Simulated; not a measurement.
# Cu2N2, a composed functional: a self-consistent calculation at fixed positions

Program: an electronic-structure code (development build), plane waves with its own PAW datasets. The cell is a known structure type with other elements put in, at an estimated volume. It was generated, and needn't be a real material.

## Input

Lengths are in Å, energies in eV and positions fractional. Keys for the starting density, mixing and convergence are left out.

```yaml
crystal:
  lattice:
    - [2.40047294, 1.78288072, 0.0]
    - [2.40047294, -1.78288072, 0.0]
    - [0.79246731, 0.0, -5.18874991]
  atoms:
    - { symbol: Cu, position: [0.5, 0.0, 0.0] }
    - { symbol: Cu, position: [0.0, 0.5, 0.5] }
    - { symbol: "N", position: [0.4469, 0.5531, 0.75] }
    - { symbol: "N", position: [0.5531, 0.4469, 0.25] }
kpoints:
  mp_grid: { grid: [6, 6, 4], shift: [0.0, 0.0, 0.0] }
magnetization:
  spin_polarized: false
scf:
  occupations: { method: gaussian, width: 0.0472 }
  lower_state_search: "off"
hamiltonian:
  pseudopotentials: { kind: paw }
  xc: { exchange: { pbe: 0.67, rpbe: 0.33 }, correlation: pbe }
basis:
  ecutwfc: 420
```

## Result

- Free energy: -14019.0319 eV per cell, -3504.7580 eV per atom (its zero depends on the PAW datasets)
- Energy extrapolated to zero smearing: -14019.0307 eV per cell
- Valence electrons: 48
- k-points at the start of the run: 47
- Spin: not polarised

Electrons near each atom are the smooth valence density's integral over a sphere (radii in Å: Cu 1.40, N 1.02). The spheres may overlap, only waves up to 11 Å⁻¹ are summed, and the values aren't ionic charges.

| Atom | Electrons |
|---|---|
| Cu 1 | 18.99 |
| Cu 2 | 18.99 |
| N 3 | 4.69 |
| N 4 | 4.69 |

Long-wave Fourier components of the smooth valence density, as its integral over the cell times exp(-iG·r), in electrons:

| h k l | d, Å | Re | Im |
|---|---|---|---|
| 0 1 0 | 2.851 | -6.02 | 0.00 |
| 1 0 0 | 2.851 | -6.02 | 0.00 |
| 0 1 1 | 2.600 | 25.0 | 0.00 |
| 1 0 1 | 2.600 | -25.0 | 0.00 |
| 0 0 2 | 2.594 | 21.0 | 0.00 |
| 0 1 -1 | 2.408 | 27.5 | 0.00 |
| 1 0 -1 | 2.408 | -27.5 | 0.00 |
| 1 1 0 | 2.373 | -20.3 | 0.00 |
| 0 1 2 | 2.012 | 3.85 | 0.00 |
| 1 0 2 | 2.012 | 3.85 | 0.00 |
| 1 1 2 | 1.900 | -25.4 | 0.00 |
| 0 1 -2 | 1.838 | 3.19 | 0.00 |
| 1 0 -2 | 1.838 | 3.19 | 0.00 |
| 1 -1 0 | 1.783 | -18.1 | 0.00 |

This state isn't known to be the ground state.
